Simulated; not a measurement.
# C2H6, PBE: a self-consistent calculation at fixed positions

Program: an electronic-structure code (development build), plane waves with its own PAW datasets. The system is an isolated atom, molecule or cluster in a periodic box.

## Input

Lengths are in Å, energies in eV and positions fractional. Keys for the starting density, mixing and convergence are left out.

```yaml
crystal:
  lattice:
    - [13.216696, 0.0, 0.0]
    - [0.0, 13.914108, 0.0]
    - [0.0, 0.0, 13.116228]
  atoms:
    - { symbol: C, position: [0.511900137, 0.4488806, 0.524473116] }
    - { symbol: C, position: [0.492841297, 0.549386645, 0.481571566] }
    - { symbol: H, position: [0.449722444, 0.426466947, 0.568045013] }
    - { symbol: H, position: [0.578339038, 0.449745533, 0.575109186] }
    - { symbol: H, position: [0.526148462, 0.400526206, 0.464735276] }
    - { symbol: H, position: [0.552031516, 0.560922046, 0.424890814] }
    - { symbol: H, position: [0.495821806, 0.599473794, 0.53912653] }
    - { symbol: H, position: [0.421660962, 0.548566222, 0.444483961] }
kpoints:
  mp_grid: { grid: [1, 1, 1], shift: [0.0, 0.0, 0.0] }
magnetization:
  spin_polarized: false
scf:
  occupations: { method: fermi_dirac, width: 0.0108 }
  lower_state_search: "off"
hamiltonian:
  pseudopotentials: { kind: paw }
  xc: pbe
basis:
  ecutwfc: 420
```

## Result

- Free energy: -598.6007 eV per cell, -74.8251 eV per atom (its zero depends on the PAW datasets)
- Energy extrapolated to zero smearing: -598.6007 eV per cell
- Valence electrons: 14
- k-points at the start of the run: 1
- Spin: not polarised

Electrons near each atom are the smooth valence density's integral over a sphere (radii in Å: C 1.06, H 0.66). The spheres may overlap, only waves up to 11 Å⁻¹ are summed, and the values aren't ionic charges.

| Atom | Electrons |
|---|---|
| C 1 | 4.71 |
| C 2 | 4.73 |
| H 3 | 0.94 |
| H 4 | 0.87 |
| H 5 | 0.93 |
| H 6 | 0.88 |
| H 7 | 0.96 |
| H 8 | 0.92 |

Long-wave Fourier components of the smooth valence density, as its integral over the cell times exp(-iG·r), in electrons:

| h k l | d, Å | Re | Im |
|---|---|---|---|
| 0 1 0 | 13.914 | -12.6 | -0.12 |
| 1 0 0 | 13.217 | -13.3 | 0.26 |
| 0 0 1 | 13.116 | -13.2 | 0.24 |
| 1 1 0 | 9.583 | 12.3 | -0.13 |
| 1 -1 0 | 9.583 | 11.7 | -0.34 |
| 0 1 1 | 9.544 | 12.6 | -0.11 |
| 0 1 -1 | 9.544 | 11.3 | 0.31 |
| 1 0 1 | 9.310 | 12.4 | -0.45 |
| 1 0 -1 | 9.310 | 12.6 | 0.00 |
| 1 1 1 | 7.738 | -12.1 | 0.31 |
| 1 1 -1 | 7.738 | -11.1 | -0.09 |
| 1 -1 1 | 7.738 | -10.3 | 0.47 |
| 1 -1 -1 | 7.738 | -11.8 | 0.10 |
| 0 2 0 | 6.957 | 9.13 | 0.17 |

This state isn't known to be the ground state.
